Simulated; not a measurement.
# Ir2V2, a composed functional: a self-consistent calculation at fixed positions

Program: an electronic-structure code (development build), plane waves with its own PAW datasets. The cell is strained, with displaced atoms. It was generated, and needn't be a real material.

## Input

Lengths are in Å, energies in eV and positions fractional. Keys for the starting density, mixing and convergence are left out.

```yaml
crystal:
  lattice:
    - [3.927015, -0.067232, 0.00646]
    - [-0.067232, 3.870756, 0.101009]
    - [0.006021, 0.09415, 3.608792]
  atoms:
    - { symbol: Ir, position: [0.511591, 0.512091, 0.992488], spin: 1.0 }
    - { symbol: Ir, position: [0.999128, 0.005255, 0.991437], spin: 1.0 }
    - { symbol: V, position: [0.996632, 0.522574, 0.507017], spin: 2.0 }
    - { symbol: V, position: [0.501277, 0.011133, 0.494571], spin: 2.0 }
kpoints:
  mp_grid: { grid: [5, 5, 5], shift: [0, 0, 0] }
magnetization:
  spin_polarized: true
scf:
  occupations: { method: gaussian, width: 0.1306 }
hamiltonian:
  pseudopotentials: { kind: paw }
  xc:
    exchange: pbe
    correlation: pbe
    exx: [{ coeff: 0.167, omega: 1.175 }, { coeff: 0.14 }]
basis:
  ecutwfc: 420
```

## Result

- Free energy: -29694.8535 eV per cell, -7423.7134 eV per atom (its zero depends on the PAW datasets)
- Energy extrapolated to zero smearing: -29694.8512 eV per cell
- Valence electrons: 60
- k-points at the start of the run: 63
- Spin: collinear
- Total spin moment of the cell: about 1.8 μB

Electrons near each atom are the smooth valence density's integral over a sphere (radii in Å: Ir 1.40, V 1.40). The spheres may overlap, only waves up to 11 Å⁻¹ are summed, and the values aren't ionic charges. The spin moments are the program's own, from other spheres that don't overlap.

| Atom | Electrons | Spin moment, μB |
|---|---|---|
| Ir 1 | 16.29 | -0.06 |
| Ir 2 | 16.29 | -0.05 |
| V 3 | 12.54 | 0.80 |
| V 4 | 12.53 | 0.82 |

Long-wave Fourier components of the smooth valence density, as its integral over the cell times exp(-iG·r), in electrons:

| h k l | d, Å | Re | Im |
|---|---|---|---|
| 1 0 0 | 3.925 | 0.03 | 1.26 |
| 0 1 0 | 3.865 | 0.10 | 1.23 |
| 0 0 1 | 3.605 | 4.47 | 1.28 |
| 1 -1 0 | 2.803 | 2.93 | -1.40 |
| 0 1 1 | 2.708 | -0.13 | -0.71 |
| 1 1 0 | 2.708 | 2.53 | -0.05 |
| 1 0 1 | 2.661 | -0.01 | 1.12 |
| 1 0 -1 | 2.649 | 0.06 | -0.20 |
| 0 1 -1 | 2.570 | 0.04 | 0.35 |
| 1 -1 -1 | 2.251 | 26.5 | 1.09 |
| 1 1 1 | 2.208 | 25.8 | -1.81 |
| 1 -1 1 | 2.177 | 25.3 | 2.26 |
| 1 1 -1 | 2.125 | 24.3 | -2.86 |
| 2 0 0 | 1.963 | 21.8 | -0.59 |

This state isn't known to be the ground state.
